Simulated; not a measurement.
# NaCrAu2, a composed functional: a self-consistent calculation at fixed positions

Program: an electronic-structure code (development build), plane waves with its own PAW datasets. The cell is a known structure type with other elements put in, then strained and with its atoms displaced. It was generated, and needn't be a real material.

## Input

Lengths are in Å, energies in eV and positions fractional. Keys for the starting density, mixing and convergence are left out.

```yaml
crystal:
  lattice:
    - [1.689574, 3.008078, 0.012368]
    - [-1.676269, 3.000397, -0.077158]
    - [0.157371, -2.070433, 6.350157]
  atoms:
    - { symbol: Na, position: [0.575698, 0.464851, 0.542482] }
    - { symbol: Cr, position: [0.031983, 0.060834, 0.987776] }
    - { symbol: Au, position: [0.227428, 0.286932, 0.774851] }
    - { symbol: Au, position: [0.676003, 0.777589, 0.227194] }
kpoints:
  mp_grid: { grid: [6, 6, 3], shift: [0.5, 0.5, 0.5] }
magnetization:
  spin_polarized: false
scf:
  occupations: { method: gaussian, width: 0.0261 }
  lower_state_search: "off"
hamiltonian:
  pseudopotentials: { kind: paw }
  xc: { exchange: { pbe: 0.56, b88: 0.44 }, correlation: pbe }
basis:
  ecutwfc: 420
```

## Result

- Free energy: -31197.9110 eV per cell, -7799.4778 eV per atom (its zero depends on the PAW datasets)
- Energy extrapolated to zero smearing: -31197.9091 eV per cell
- Valence electrons: 61
- k-points at the start of the run: 54
- Spin: not polarised

Electrons near each atom are the smooth valence density's integral over a sphere (radii in Å: Na 1.40, Cr 1.40, Au 1.40). The spheres may overlap, only waves up to 11 Å⁻¹ are summed, and the values aren't ionic charges.

| Atom | Electrons |
|---|---|
| Na 1 | 9.01 |
| Cr 2 | 14.11 |
| Au 3 | 18.27 |
| Au 4 | 18.05 |

Long-wave Fourier components of the smooth valence density, as its integral over the cell times exp(-iG·r), in electrons:

| h k l | d, Å | Re | Im |
|---|---|---|---|
| 0 0 1 | 6.321 | 9.70 | 3.09 |
| 0 0 2 | 3.160 | -7.97 | -1.69 |
| 1 1 -1 | 2.977 | 1.67 | -5.67 |
| 1 0 0 | 2.922 | -0.32 | 0.07 |
| 0 1 0 | 2.869 | 1.44 | -4.68 |
| 1 1 0 | 2.846 | -7.93 | -8.89 |
| 0 1 -1 | 2.842 | -7.84 | 3.34 |
| 1 0 -1 | 2.781 | -5.89 | -10.5 |
| 1 1 -2 | 2.562 | 31.8 | -1.70 |
| 1 0 1 | 2.539 | 30.6 | 0.34 |
| 0 1 1 | 2.431 | 31.5 | -6.46 |
| 0 1 -2 | 2.383 | -2.40 | -7.16 |
| 1 1 1 | 2.330 | -4.31 | -1.39 |
| 1 0 -2 | 2.285 | -1.03 | -3.72 |

This state isn't known to be the ground state.
